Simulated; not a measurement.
# Sr4Si6Ag2, r2SCAN: a self-consistent calculation at fixed positions

Program: an electronic-structure code (development build), plane waves with its own PAW datasets. The cell is a known structure type with other elements put in, at an estimated volume, with no exact symmetry. It was generated, and needn't be a real material.

## Input

Lengths are in Å, energies in eV and positions fractional. Keys for the starting density, mixing and convergence are left out.

```yaml
crystal:
  lattice:
    - [-4.23636374, 7.30309427, 0.12348773]
    - [4.18513859, 0.04459285, 4.30279469]
    - [4.37832148, 7.38511623, -0.11156329]
  atoms:
    - { symbol: Sr, position: [0.268075, 0.493568, 0.713965] }
    - { symbol: Sr, position: [0.740504, 0.485859, 0.269426] }
    - { symbol: Sr, position: [0.264517, 0.523283, 0.248859] }
    - { symbol: Sr, position: [0.770682, 0.531202, 0.744994] }
    - { symbol: Si, position: [0.852952, 0.02688, 0.307584] }
    - { symbol: Si, position: [0.182996, 0.048005, 0.687771] }
    - { symbol: Si, position: [0.663583, 0.024094, 0.153754] }
    - { symbol: Si, position: [0.324546, 0.999718, 0.843662] }
    - { symbol: Si, position: [0.152547, 0.021487, 0.133234] }
    - { symbol: Si, position: [0.853371, 0.024894, 0.822595] }
    - { symbol: Ag, position: [0.659988, 0.018292, 0.661813] }
    - { symbol: Ag, position: [0.330444, 0.951966, 0.329682] }
kpoints:
  mp_grid: { grid: [3, 4, 3], shift: [0.5, 0.5, 0.5] }
magnetization:
  spin_polarized: false
scf:
  occupations: { method: fermi_dirac }
  lower_state_search: "off"
hamiltonian:
  pseudopotentials: { kind: paw }
  xc: r2scan
basis:
  ecutwfc: 500
```

## Result

- Free energy: -33266.6398 eV per cell, -2772.2200 eV per atom (its zero depends on the PAW datasets)
- Energy extrapolated to zero smearing: -33266.6004 eV per cell
- Valence electrons: 102
- k-points at the start of the run: 18
- Spin: not polarised

Electrons near each atom are the smooth valence density's integral over a sphere (radii in Å: Sr 1.40, Si 1.40, Ag 1.40). The spheres may overlap, only waves up to 11 Å⁻¹ are summed, and the values aren't ionic charges.

| Atom | Electrons |
|---|---|
| Sr 1 | 8.18 |
| Sr 2 | 8.08 |
| Sr 3 | 8.06 |
| Sr 4 | 8.04 |
| Si 5 | 3.40 |
| Si 6 | 3.56 |
| Si 7 | 3.55 |
| Si 8 | 3.67 |
| Si 9 | 3.52 |
| Si 10 | 3.39 |
| Ag 11 | 18.25 |
| Ag 12 | 18.31 |

Long-wave Fourier components of the smooth valence density, as its integral over the cell times exp(-iG·r), in electrons:

| h k l | d, Å | Re | Im |
|---|---|---|---|
| 1 0 1 | 7.343 | -12.3 | 0.53 |
| 0 0 1 | 5.846 | -15.5 | -0.12 |
| 1 0 0 | 5.794 | -14.7 | -1.07 |
| 0 1 1 | 5.584 | -3.94 | -0.83 |
| 1 -1 0 | 5.525 | -18.2 | 1.84 |
| 0 1 0 | 4.415 | 17.4 | 2.17 |
| 1 -1 -1 | 4.302 | 25.2 | -6.10 |
| 1 0 2 | 3.898 | 22.8 | 1.77 |
| 2 0 1 | 3.851 | 25.2 | 1.04 |
| 1 1 2 | 3.821 | 28.0 | 6.06 |
| 1 1 1 | 3.788 | -16.4 | -7.81 |
| 1 -1 1 | 3.780 | -6.46 | 1.84 |
| 2 -1 1 | 3.765 | 24.6 | -1.56 |
| 0 1 2 | 3.743 | -2.44 | -2.03 |

This state isn't known to be the ground state.
